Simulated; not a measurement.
# Hg4O8, a composed functional: a self-consistent calculation at fixed positions

Program: an electronic-structure code (development build), plane waves with its own PAW datasets. The cell is strained, with displaced atoms. It was generated, and needn't be a real material.

## Input

Lengths are in Å, energies in eV and positions fractional. Keys for the starting density, mixing and convergence are left out.

```yaml
crystal:
  lattice:
    - [4.447417, 5.422883, -0.130465]
    - [1.086884, -2.767679, 3.345632]
    - [3.415309, -2.700057, -3.347239]
  atoms:
    - { symbol: Hg, position: [0.014528, 0.023793, 0.010875] }
    - { symbol: Hg, position: [0.029624, 0.528111, 0.489587] }
    - { symbol: Hg, position: [0.509489, 0.005041, 0.99275] }
    - { symbol: Hg, position: [0.499406, 0.498124, 0.530099] }
    - { symbol: O, position: [0.229098, 0.877087, 0.605125] }
    - { symbol: O, position: [0.240127, 0.342858, 0.079313] }
    - { symbol: O, position: [0.736166, 0.943012, 0.595291] }
    - { symbol: O, position: [0.744309, 0.354524, 0.106867] }
    - { symbol: O, position: [0.253559, 0.641176, 0.911443] }
    - { symbol: O, position: [0.230155, 0.103515, 0.394076] }
    - { symbol: O, position: [0.752533, 0.614312, 0.907937] }
    - { symbol: O, position: [0.75387, 0.168063, 0.424403] }
kpoints:
  mp_grid: { grid: [3, 4, 4], shift: [0.5, 0.0, 0.0] }
magnetization:
  spin_polarized: false
scf:
  occupations: { method: fermi_dirac }
  lower_state_search: "off"
hamiltonian:
  pseudopotentials: { kind: paw }
  xc:
    exchange: { pbe: { weight: 1.0, kappa: 0.603, mu: 0.1749 } }
    correlation: pbe
basis:
  ecutwfc: 420
```

## Result

- Free energy: -59415.4279 eV per cell, -4951.2857 eV per atom (its zero depends on the PAW datasets)
- Energy extrapolated to zero smearing: -59415.4007 eV per cell
- Valence electrons: 128
- k-points at the start of the run: 26
- Spin: not polarised

Electrons near each atom are the smooth valence density's integral over a sphere (radii in Å: Hg 1.40, O 0.95). The spheres may overlap, only waves up to 11 Å⁻¹ are summed, and the values aren't ionic charges.

| Atom | Electrons |
|---|---|
| Hg 1 | 18.97 |
| Hg 2 | 18.92 |
| Hg 3 | 18.74 |
| Hg 4 | 18.46 |
| O 5 | 5.70 |
| O 6 | 5.69 |
| O 7 | 5.77 |
| O 8 | 5.57 |
| O 9 | 5.53 |
| O 10 | 5.53 |
| O 11 | 5.49 |
| O 12 | 5.80 |

Long-wave Fourier components of the smooth valence density, as its integral over the cell times exp(-iG·r), in electrons:

| h k l | d, Å | Re | Im |
|---|---|---|---|
| 1 0 0 | 6.599 | 0.83 | -3.83 |
| 0 0 1 | 5.490 | 0.62 | 2.15 |
| 1 0 1 | 4.277 | -0.97 | -4.81 |
| 1 -1 0 | 4.264 | -2.88 | 0.33 |
| 0 1 0 | 4.213 | 2.00 | -3.37 |
| 1 0 -1 | 4.166 | -0.40 | 7.08 |
| 1 -1 1 | 3.382 | 0.92 | 1.58 |
| 0 1 1 | 3.356 | 18.4 | -4.71 |
| 1 -1 -1 | 3.353 | 3.52 | -0.33 |
| 0 1 -1 | 3.328 | 46.7 | -2.13 |
| 2 0 0 | 3.300 | 16.1 | -12.2 |
| 2 -1 0 | 3.169 | -0.95 | -3.78 |
| 1 1 0 | 3.106 | 4.04 | 1.39 |
| 2 0 1 | 2.862 | -0.23 | 3.28 |

This state isn't known to be the ground state.
